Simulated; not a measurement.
# B2Ni3Dy, r2SCAN0: a self-consistent calculation at fixed positions

Program: an electronic-structure code (development build), plane waves with its own PAW datasets. The cell is a known structure type with other elements put in, at an estimated volume. It was generated, and needn't be a real material.

## Input

Lengths are in Å, energies in eV and positions fractional. Keys for the starting density, mixing and convergence are left out.

```yaml
crystal:
  lattice:
    - [2.633, 4.560489, 0.0]
    - [-2.633, 4.560489, 0.0]
    - [0.0, 0.0, 2.906077]
  atoms:
    - { symbol: B, position: [0.3333, 0.3334, 0.0] }
    - { symbol: B, position: [0.6666, 0.6667, 0.0] }
    - { symbol: Ni, position: [0.5, 0.5, 0.5] }
    - { symbol: Ni, position: [0.5, 0.0, 0.5] }
    - { symbol: Ni, position: [0.0, 0.5, 0.5] }
    - { symbol: Dy, position: [0.0, 0.0, 0.0] }
kpoints:
  mp_grid: { grid: [2, 2, 4], shift: [0, 0, 0] }
magnetization:
  spin_polarized: false
scf:
  occupations: { method: fermi_dirac }
hamiltonian:
  pseudopotentials: { kind: paw }
  xc: r2scan0
basis:
  ecutwfc: 500
```

## Result

The hybrid ran on the mesh above. Its free energy and density were then corrected to a 4×4×6 mesh, by adding the change that an r2SCAN run showed between the two meshes.

- Free energy: -28449.2460 eV per cell, -4741.5410 eV per atom (its zero depends on the PAW datasets)
- Valence electrons: 80
- k-points at the start of the run: 9
- Spin: not polarised

Electrons near each atom are the smooth valence density's integral over a sphere (radii in Å: B 1.15, Ni 1.38, Dy 1.40). The spheres may overlap, only waves up to 11 Å⁻¹ are summed, and the values aren't ionic charges.

| Atom | Electrons |
|---|---|
| B 1 | 2.86 |
| B 2 | 2.86 |
| Ni 3 | 18.19 |
| Ni 4 | 18.19 |
| Ni 5 | 18.19 |
| Dy 6 | 18.03 |

Long-wave Fourier components of the smooth valence density, as its integral over the cell times exp(-iG·r), in electrons:

| h k l | d, Å | Re | Im |
|---|---|---|---|
| 0 1 0 | 4.561 | -2.07 | 0.00 |
| 1 0 0 | 4.561 | -2.07 | 0.00 |
| 1 1 0 | 4.561 | -2.07 | 0.00 |
| 0 0 1 | 2.906 | -25.4 | 0.00 |
| 1 -1 0 | 2.633 | 0.74 | 0.00 |
| 1 2 0 | 2.633 | 0.72 | 0.00 |
| 2 1 0 | 2.633 | 0.72 | 0.00 |
| 0 1 1 | 2.451 | 22.2 | 0.00 |
| 0 1 -1 | 2.451 | 22.2 | 0.00 |
| 1 0 1 | 2.451 | 22.2 | 0.00 |
| 1 0 -1 | 2.451 | 22.2 | 0.00 |
| 1 1 1 | 2.451 | 22.2 | 0.00 |
| 1 1 -1 | 2.451 | 22.2 | 0.00 |
| 0 2 0 | 2.280 | 44.3 | 0.00 |

This state isn't known to be the ground state.
